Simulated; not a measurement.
# FeF6Rb2K, r2SCAN: a self-consistent calculation at fixed positions

Program: an electronic-structure code (development build), plane waves with its own PAW datasets. The cell matches entry 1518173 of the Crystallography Open Database, at 0.995 times its volume per atom.

## Input

Lengths are in Å, energies in eV and positions fractional. Keys for the starting density, mixing and convergence are left out.

```yaml
crystal:
  lattice:
    - [0.0, 4.427127, 4.427127]
    - [4.427127, 0.0, 4.427127]
    - [4.427127, 4.427127, 0.0]
  atoms:
    - { symbol: Fe, position: [0.0, 0.0, 0.0] }
    - { symbol: F, position: [0.7843, 0.2157, 0.2157] }
    - { symbol: F, position: [0.2157, 0.7843, 0.2157] }
    - { symbol: F, position: [0.2157, 0.7843, 0.7843] }
    - { symbol: F, position: [0.7843, 0.2157, 0.7843] }
    - { symbol: F, position: [0.2157, 0.2157, 0.7843] }
    - { symbol: F, position: [0.7843, 0.7843, 0.2157] }
    - { symbol: Rb, position: [0.25, 0.25, 0.25] }
    - { symbol: Rb, position: [0.75, 0.75, 0.75] }
    - { symbol: K, position: [0.5, 0.5, 0.5] }
kpoints:
  mp_grid: { grid: [4, 4, 4], shift: [0.0, 0.0, 0.0] }
magnetization:
  spin_polarized: false
scf:
  occupations: { method: gaussian, width: 0.0627 }
  lower_state_search: "off"
hamiltonian:
  pseudopotentials: { kind: paw }
  xc: r2scan
basis:
  ecutwfc: 500
```

## Result

- Free energy: -17452.5586 eV per cell, -1745.2559 eV per atom (its zero depends on the PAW datasets)
- Energy extrapolated to zero smearing: -17452.5286 eV per cell
- Valence electrons: 85
- k-points at the start of the run: 8
- Spin: not polarised

Electrons near each atom are the smooth valence density's integral over a sphere (radii in Å: Fe 1.40, F 0.96, Rb 1.40, K 1.40). The spheres may overlap, only waves up to 11 Å⁻¹ are summed, and the values aren't ionic charges.

| Atom | Electrons |
|---|---|
| Fe 1 | 16.49 |
| F 2 | 6.72 |
| F 3 | 6.72 |
| F 4 | 6.72 |
| F 5 | 6.72 |
| F 6 | 6.72 |
| F 7 | 6.72 |
| Rb 8 | 7.43 |
| Rb 9 | 7.43 |
| K 10 | 7.92 |

Long-wave Fourier components of the smooth valence density, as its integral over the cell times exp(-iG·r), in electrons:

| h k l | d, Å | Re | Im |
|---|---|---|---|
| 0 0 1 | 5.112 | 15.1 | 0.00 |
| 0 1 0 | 5.112 | 15.1 | 0.00 |
| 1 0 0 | 5.112 | 15.1 | 0.00 |
| 1 1 1 | 5.112 | 15.1 | 0.00 |
| 0 1 1 | 4.427 | 21.7 | 0.00 |
| 1 0 1 | 4.427 | 21.7 | 0.00 |
| 1 1 0 | 4.427 | 21.7 | 0.00 |
| 1 2 1 | 3.131 | 16.2 | 0.00 |
| 2 1 1 | 3.131 | 16.2 | 0.00 |
| 0 1 -1 | 3.131 | 16.2 | 0.00 |
| 1 0 -1 | 3.131 | 16.2 | 0.00 |
| 1 1 2 | 3.131 | 16.2 | 0.00 |
| 1 -1 0 | 3.131 | 16.2 | 0.00 |
| 0 1 2 | 2.670 | 4.13 | 0.00 |

This state isn't known to be the ground state.
